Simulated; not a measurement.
# Mn2AuCu, a composed functional: a self-consistent calculation at fixed positions

Program: an electronic-structure code (development build), plane waves with its own PAW datasets. The cell is a known structure type with other elements put in, then strained and with its atoms displaced. It was generated, and needn't be a real material.

## Input

Lengths are in Å, energies in eV and positions fractional. Keys for the starting density, mixing and convergence are left out.

```yaml
crystal:
  lattice:
    - [0.007876, 2.971011, 3.012689]
    - [3.02866, 0.0068, 3.013765]
    - [3.039571, 2.982998, -0.004111]
  atoms:
    - { symbol: Mn, position: [0.240666, 0.260669, 0.25816] }
    - { symbol: Mn, position: [0.737488, 0.755745, 0.742101] }
    - { symbol: Au, position: [0.989152, 0.005062, 0.013386] }
    - { symbol: Cu, position: [0.523222, 0.475889, 0.505842] }
kpoints:
  mp_grid: { grid: [5, 5, 5], shift: [0.0, 0.0, 0.5] }
magnetization:
  spin_polarized: false
scf:
  occupations: { method: fermi_dirac }
  lower_state_search: "off"
hamiltonian:
  pseudopotentials: { kind: paw }
  xc:
    exchange: { pbe: { weight: 1.0, kappa: 0.936, mu: 0.214 } }
    correlation: lyp
basis:
  ecutwfc: 420
```

## Result

- Free energy: -27548.9862 eV per cell, -6887.2465 eV per atom (its zero depends on the PAW datasets)
- Energy extrapolated to zero smearing: -27548.8541 eV per cell
- Valence electrons: 68
- k-points at the start of the run: 63
- Spin: not polarised

Electrons near each atom are the smooth valence density's integral over a sphere (radii in Å: Mn 1.40, Au 1.40, Cu 1.40). The spheres may overlap, only waves up to 11 Å⁻¹ are summed, and the values aren't ionic charges.

| Atom | Electrons |
|---|---|
| Mn 1 | 14.61 |
| Mn 2 | 14.61 |
| Au 3 | 18.16 |
| Cu 4 | 18.77 |

Long-wave Fourier components of the smooth valence density, as its integral over the cell times exp(-iG·r), in electrons:

| h k l | d, Å | Re | Im |
|---|---|---|---|
| 0 0 1 | 3.482 | -3.54 | -0.53 |
| 1 1 1 | 3.475 | -0.63 | -0.12 |
| 0 1 0 | 3.465 | -2.55 | -2.73 |
| 1 0 0 | 3.463 | -2.46 | 3.13 |
| 0 1 1 | 3.030 | 5.37 | 1.42 |
| 1 1 0 | 3.015 | 5.46 | 0.15 |
| 1 0 1 | 2.974 | 5.25 | -4.25 |
| 1 0 -1 | 2.138 | 35.5 | 0.99 |
| 1 2 1 | 2.136 | 35.5 | 0.25 |
| 1 1 2 | 2.129 | 35.3 | -1.58 |
| 0 1 -1 | 2.119 | 35.1 | 1.82 |
| 1 -1 0 | 2.116 | 34.6 | -0.81 |
| 2 1 1 | 2.115 | 35.0 | -0.60 |
| 0 1 2 | 1.827 | -3.10 | -2.10 |

This state isn't known to be the ground state.
